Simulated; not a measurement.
# B7Ni16, PBE: a self-consistent calculation at fixed positions

Program: an electronic-structure code (development build), plane waves with its own PAW datasets. The cell is a crystal's, with a point defect. It was generated, and needn't be a real material.

## Input

Lengths are in Å, energies in eV and positions fractional. Keys for the starting density, mixing and convergence are left out.

```yaml
crystal:
  lattice:
    - [-4.97455, -0.017664, 4.218276]
    - [4.921813, -0.035738, 4.156301]
    - [-0.009037, 4.978129, -0.031379]
  atoms:
    - { symbol: B, position: [0.121169, 0.134012, 0.015303] }
    - { symbol: B, position: [0.112413, 0.618851, 0.529412] }
    - { symbol: B, position: [0.623222, 0.122443, 0.481213] }
    - { symbol: B, position: [0.646035, 0.658765, 0.014268] }
    - { symbol: B, position: [0.400242, 0.88113, 0.49671] }
    - { symbol: B, position: [0.847805, 0.405959, 0.503303] }
    - { symbol: B, position: [0.873158, 0.891723, 0.012315] }
    - { symbol: Ni, position: [0.414113, 0.091826, 0.131978] }
    - { symbol: Ni, position: [0.421459, 0.58586, 0.694085] }
    - { symbol: Ni, position: [0.898954, 0.068567, 0.665383] }
    - { symbol: Ni, position: [0.901324, 0.554454, 0.168751] }
    - { symbol: Ni, position: [0.338352, 0.191152, 0.678377] }
    - { symbol: Ni, position: [0.301224, 0.665336, 0.171174] }
    - { symbol: Ni, position: [0.830028, 0.170532, 0.145978] }
    - { symbol: Ni, position: [0.813303, 0.683173, 0.689424] }
    - { symbol: Ni, position: [0.082149, 0.402189, 0.849138] }
    - { symbol: Ni, position: [0.066597, 0.905836, 0.337949] }
    - { symbol: Ni, position: [0.558724, 0.395597, 0.310288] }
    - { symbol: Ni, position: [0.585743, 0.906288, 0.816695] }
    - { symbol: Ni, position: [0.165676, 0.357675, 0.347211] }
    - { symbol: Ni, position: [0.202243, 0.850761, 0.819436] }
    - { symbol: Ni, position: [0.654588, 0.355764, 0.846158] }
    - { symbol: Ni, position: [0.659283, 0.873179, 0.318136] }
kpoints:
  mp_grid: { grid: [3, 3, 4], shift: [0.5, 0.0, 0.0] }
magnetization:
  spin_polarized: false
scf:
  occupations: { method: fermi_dirac }
  lower_state_search: "off"
hamiltonian:
  pseudopotentials: { kind: paw }
  xc: pbe
basis:
  ecutwfc: 420
```

## Result

- Free energy: -94529.4019 eV per cell, -4109.9740 eV per atom (its zero depends on the PAW datasets)
- Energy extrapolated to zero smearing: -94529.1034 eV per cell
- Valence electrons: 309
- k-points at the start of the run: 19
- Spin: not polarised

Electrons near each atom are the smooth valence density's integral over a sphere (radii in Å: B 1.15, Ni 1.38). The spheres may overlap, only waves up to 11 Å⁻¹ are summed, and the values aren't ionic charges.

| Atom | Electrons |
|---|---|
| B 1 | 3.11 |
| B 2 | 3.10 |
| B 3 | 3.33 |
| B 4 | 3.28 |
| B 5 | 3.22 |
| B 6 | 3.10 |
| B 7 | 3.28 |
| Ni 8 | 18.26 |
| Ni 9 | 18.23 |
| Ni 10 | 18.29 |
| Ni 11 | 18.41 |
| Ni 12 | 18.09 |
| Ni 13 | 18.12 |
| Ni 14 | 18.53 |
| Ni 15 | 18.51 |
| Ni 16 | 18.26 |
| Ni 17 | 18.18 |
| Ni 18 | 18.23 |
| Ni 19 | 18.74 |
| Ni 20 | 18.27 |
| Ni 21 | 18.30 |
| Ni 22 | 18.23 |
| Ni 23 | 18.84 |

Long-wave Fourier components of the smooth valence density, as the integral over the cell of the density times exp(-iG·r), in electrons:

| h k l | d, Å | Re | Im |
|---|---|---|---|
| 1 0 0 | 6.432 | -5.25 | 2.89 |
| 0 1 0 | 6.353 | 1.48 | -2.45 |
| 0 0 1 | 4.978 | 8.90 | 4.26 |
| 1 -1 0 | 4.948 | -2.75 | 5.52 |
| 1 1 0 | 4.187 | -2.24 | 6.66 |
| 1 0 -1 | 3.951 | -3.02 | 10.6 |
| 0 1 -1 | 3.941 | 2.92 | -7.13 |
| 1 0 1 | 3.923 | -2.19 | -5.01 |
| 0 1 1 | 3.896 | -9.10 | -1.55 |
| 1 -1 1 | 3.516 | -45.1 | 8.02 |
| 1 -1 -1 | 3.503 | -41.6 | -18.5 |
| 1 1 -1 | 3.224 | -12.5 | -9.97 |
| 2 0 0 | 3.216 | -7.70 | 1.79 |
| 1 1 1 | 3.184 | 11.8 | -14.9 |

This state isn't known to be the ground state. Spin polarisation was switched off, and a magnetic state may lie much lower.
